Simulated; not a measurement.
# Ba12O12, r2SCAN +U: a self-consistent calculation at fixed positions

Program: an electronic-structure code (development build), plane waves with its own PAW datasets. The cell is a crystal's, with a point defect. It was generated, and needn't be a real material.

## Input

Lengths are in Å, energies in eV and positions fractional. Keys for the starting density, mixing and convergence are left out.

```yaml
crystal:
  lattice:
    - [0.0, 5.60211841, 5.60211841]
    - [5.60211841, 0.0, 5.60211841]
    - [8.40317761, 8.40317761, 0.0]
  atoms:
    - { symbol: Ba, position: [0.0, 0.0, 0.0] }
    - { symbol: Ba, position: [0.0, 0.0, 0.333333333] }
    - { symbol: Ba, position: [0.006550911, 0.006550911, 0.662299393] }
    - { symbol: Ba, position: [0.006550911, 0.493449089, 0.004367274] }
    - { symbol: Ba, position: [0.0, 0.5, 0.333333333] }
    - { symbol: Ba, position: [0.006550911, 0.493449089, 0.662299393] }
    - { symbol: Ba, position: [0.493449089, 0.006550911, 0.004367274] }
    - { symbol: Ba, position: [0.5, 0.0, 0.333333333] }
    - { symbol: Ba, position: [0.493449089, 0.006550911, 0.662299393] }
    - { symbol: Ba, position: [0.493449089, 0.493449089, 0.004367274] }
    - { symbol: Ba, position: [0.5, 0.5, 0.333333333] }
    - { symbol: Ba, position: [0.5, 0.5, 0.666666667] }
    - { symbol: O, position: [0.25, 0.25, 0.166666667] }
    - { symbol: O, position: [0.25, 0.25, 0.5] }
    - { symbol: O, position: [0.25, 0.25, 0.833333333] }
    - { symbol: O, position: [0.25, 0.75, 0.166666667] }
    - { symbol: O, position: [0.25, 0.75, 0.5] }
    - { symbol: O, position: [0.25, 0.75, 0.833333333] }
    - { symbol: O, position: [0.75, 0.25, 0.166666667] }
    - { symbol: O, position: [0.75, 0.25, 0.5] }
    - { symbol: O, position: [0.75, 0.25, 0.833333333] }
    - { symbol: O, position: [0.75, 0.75, 0.166666667] }
    - { symbol: O, position: [0.75, 0.75, 0.5] }
    - { symbol: O, position: [0.75, 0.75, 0.833333333], spin: 1.0 }
kpoints:
  mp_grid: { grid: [3, 3, 2], shift: [0.5, 0.5, 0.5] }
magnetization:
  spin_polarized: true
scf:
  occupations: { method: fermi_dirac }
hamiltonian:
  pseudopotentials: { kind: paw }
  xc: r2scan
  hubbard:
    projectors: all-electron-ortho-atomic
    sites: [{ species: O, l: p, u_eff: 5.28 }]
basis:
  ecutwfc: 500
total_charge: 1
```

## Result

- Free energy: -78424.7172 eV per cell, -3267.6965 eV per atom (its zero depends on the PAW datasets)
- Energy extrapolated to zero smearing: -78424.7172 eV per cell
- Valence electrons: 191
- k-points at the start of the run: 6
- Spin: collinear
- Total spin moment of the cell: about 1.0 μB

Electrons near each atom are the smooth valence density's integral over a sphere (radii in Å: Ba 1.40, O 0.95). The spheres may overlap, only waves up to 11 Å⁻¹ are summed, and the values aren't ionic charges. The spin moments are the program's own, from other spheres that don't overlap.

| Atom | Electrons | Spin moment, μB |
|---|---|---|
| Ba 1 | 7.36 | 0.00 |
| Ba 2 | 7.35 | 0.00 |
| Ba 3 | 7.35 | 0.01 |
| Ba 4 | 7.35 | 0.00 |
| Ba 5 | 7.35 | 0.00 |
| Ba 6 | 7.35 | 0.00 |
| Ba 7 | 7.35 | 0.00 |
| Ba 8 | 7.35 | 0.00 |
| Ba 9 | 7.35 | 0.00 |
| Ba 10 | 7.35 | 0.01 |
| Ba 11 | 7.35 | 0.00 |
| Ba 12 | 7.36 | 0.00 |
| O 13 | 5.69 | 0.01 |
| O 14 | 5.69 | 0.01 |
| O 15 | 5.67 | 0.00 |
| O 16 | 5.67 | 0.00 |
| O 17 | 5.67 | 0.00 |
| O 18 | 5.67 | 0.00 |
| O 19 | 5.67 | 0.00 |
| O 20 | 5.67 | 0.00 |
| O 21 | 5.67 | 0.00 |
| O 22 | 5.67 | 0.00 |
| O 23 | 5.67 | 0.00 |
| O 24 | 5.45 | 0.92 |

Long-wave Fourier components of the smooth valence density, as its integral over the cell times exp(-iG·r), in electrons:

| h k l | d, Å | Re | Im |
|---|---|---|---|
| 0 0 1 | 9.703 | -0.75 | -1.30 |
| 1 1 1 | 6.861 | 0.88 | 1.52 |
| 0 1 0 | 6.469 | 0.00 | -2.13 |
| 1 0 0 | 6.469 | 0.00 | -2.13 |
| 0 1 1 | 6.469 | 0.96 | -0.56 |
| 1 0 1 | 6.469 | 0.96 | -0.56 |
| 1 1 0 | 5.602 | 0.36 | 0.00 |
| 1 1 2 | 5.602 | -0.98 | 1.70 |
| 0 0 2 | 4.852 | 1.00 | -1.73 |
| 0 1 -1 | 4.707 | -1.00 | -0.58 |
| 1 0 -1 | 4.707 | -1.00 | -0.58 |
| 0 1 2 | 4.707 | 0.02 | 0.01 |
| 1 0 2 | 4.707 | 0.02 | 0.01 |
| 1 -1 0 | 3.961 | -0.34 | 0.00 |

This state isn't known to be the ground state.
